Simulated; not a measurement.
# Ba2Zn2P2F2, r2SCAN: a self-consistent calculation at fixed positions

Program: an electronic-structure code (development build), plane waves with its own PAW datasets. The cell is strained, with displaced atoms. It was generated, and needn't be a real material.

## Input

Lengths are in Å, energies in eV and positions fractional. Keys for the starting density, mixing and convergence are left out.

```yaml
crystal:
  lattice:
    - [4.24928, 0.04909, -0.0693]
    - [0.04909, 4.299692, 0.005379]
    - [-0.157687, 0.01224, 9.655966]
  atoms:
    - { symbol: Ba, position: [0.25909, 0.269094, 0.331754] }
    - { symbol: Ba, position: [0.785047, 0.736172, 0.674805] }
    - { symbol: Zn, position: [0.298941, 0.761385, 0.006575] }
    - { symbol: Zn, position: [0.776735, 0.209232, 0.002402] }
    - { symbol: P, position: [0.734658, 0.780599, 0.152985] }
    - { symbol: P, position: [0.256739, 0.311176, 0.850465] }
    - { symbol: F, position: [0.249793, 0.76958, 0.522317] }
    - { symbol: F, position: [0.757619, 0.221557, 0.499225] }
kpoints:
  mp_grid: { grid: [4, 4, 2], shift: [0.0, 0.0, 0.5] }
magnetization:
  spin_polarized: false
scf:
  occupations: { method: cold, width: 0.0121 }
  lower_state_search: "off"
hamiltonian:
  pseudopotentials: { kind: paw }
  xc: r2scan
basis:
  ecutwfc: 500
```

## Result

- Free energy: -21728.4385 eV per cell, -2716.0548 eV per atom (its zero depends on the PAW datasets)
- Energy extrapolated to zero smearing: -21728.4385 eV per cell
- Valence electrons: 68
- k-points at the start of the run: 16
- Spin: not polarised

Electrons near each atom are the smooth valence density's integral over a sphere (radii in Å: Ba 1.40, Zn 1.40, P 1.39, F 0.96). The spheres may overlap, only waves up to 11 Å⁻¹ are summed, and the values aren't ionic charges.

| Atom | Electrons |
|---|---|
| Ba 1 | 7.31 |
| Ba 2 | 7.35 |
| Zn 3 | 11.28 |
| Zn 4 | 11.21 |
| P 5 | 4.53 |
| P 6 | 4.47 |
| F 7 | 6.73 |
| F 8 | 6.72 |

Long-wave Fourier components of the smooth valence density, as its integral over the cell times exp(-iG·r), in electrons:

| h k l | d, Å | Re | Im |
|---|---|---|---|
| 0 0 1 | 9.652 | 6.28 | 0.42 |
| 0 0 2 | 4.826 | 23.9 | -2.59 |
| 0 1 0 | 4.299 | 3.38 | 0.56 |
| 1 0 0 | 4.247 | -0.56 | 0.21 |
| 1 0 -1 | 3.935 | 1.22 | -1.05 |
| 0 1 1 | 3.932 | -3.63 | -0.71 |
| 0 1 -1 | 3.922 | 6.39 | 1.71 |
| 1 0 1 | 3.841 | -5.48 | 1.88 |
| 1 0 -2 | 3.241 | -9.57 | 0.79 |
| 0 0 3 | 3.217 | 9.99 | 0.46 |
| 0 1 2 | 3.215 | 17.4 | -1.92 |
| 0 1 -2 | 3.205 | -7.18 | 1.23 |
| 1 0 2 | 3.138 | 6.62 | -0.32 |
| 1 1 0 | 3.057 | 16.9 | -0.26 |

This state isn't known to be the ground state.
